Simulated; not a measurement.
# VRh2Sn, r2SCAN: a self-consistent calculation at fixed positions

Program: an electronic-structure code (development build), plane waves with its own PAW datasets. The cell is strained, with displaced atoms. It was generated, and needn't be a real material.

## Input

Lengths are in Å, energies in eV and positions fractional. Keys for the starting density, mixing and convergence are left out.

```yaml
crystal:
  lattice:
    - [0.000334, 3.115304, 3.115392]
    - [3.113985, 0.000424, 3.115302]
    - [3.114761, 3.11599, -0.000352]
  atoms:
    - { symbol: V, position: [0.463429, 0.513189, 0.548754] }
    - { symbol: Rh, position: [0.2513, 0.232336, 0.241823] }
    - { symbol: Rh, position: [0.766986, 0.761577, 0.745311] }
    - { symbol: Sn, position: [0.998066, 0.004491, 0.967145] }
kpoints:
  mp_grid: { grid: [5, 5, 5], shift: [0.0, 0.0, 0.0] }
magnetization:
  spin_polarized: false
scf:
  occupations: { method: fermi_dirac }
  lower_state_search: "off"
hamiltonian:
  pseudopotentials: { kind: paw }
  xc: r2scan
basis:
  ecutwfc: 500
```

## Result

- Free energy: -21787.2140 eV per cell, -5446.8035 eV per atom (its zero depends on the PAW datasets)
- Energy extrapolated to zero smearing: -21787.1189 eV per cell
- Valence electrons: 61
- k-points at the start of the run: 63
- Spin: not polarised

Electrons near each atom are the smooth valence density's integral over a sphere (radii in Å: V 1.40, Rh 1.40, Sn 1.40). The spheres may overlap, only waves up to 11 Å⁻¹ are summed, and the values aren't ionic charges.

| Atom | Electrons |
|---|---|
| V 1 | 12.24 |
| Rh 2 | 16.51 |
| Rh 3 | 16.52 |
| Sn 4 | 12.61 |

Long-wave Fourier components of the smooth valence density, as its integral over the cell times exp(-iG·r), in electrons:

| h k l | d, Å | Re | Im |
|---|---|---|---|
| 0 0 1 | 3.598 | 0.54 | 4.77 |
| 1 1 1 | 3.597 | -3.76 | 3.26 |
| 1 0 0 | 3.597 | 1.49 | -2.09 |
| 0 1 0 | 3.596 | 2.33 | 0.56 |
| 1 1 0 | 3.115 | -5.11 | 1.98 |
| 1 0 1 | 3.115 | -5.44 | 1.56 |
| 0 1 1 | 3.114 | -5.89 | -3.11 |
| 0 1 -1 | 2.203 | 27.2 | -0.29 |
| 1 1 2 | 2.203 | 26.2 | 0.08 |
| 2 1 1 | 2.203 | 27.1 | 0.78 |
| 1 0 -1 | 2.203 | 26.4 | 0.57 |
| 1 2 1 | 2.202 | 26.8 | -0.25 |
| 1 -1 0 | 2.202 | 27.1 | 0.99 |
| 1 0 2 | 1.879 | -1.38 | 3.93 |

This state isn't known to be the ground state.
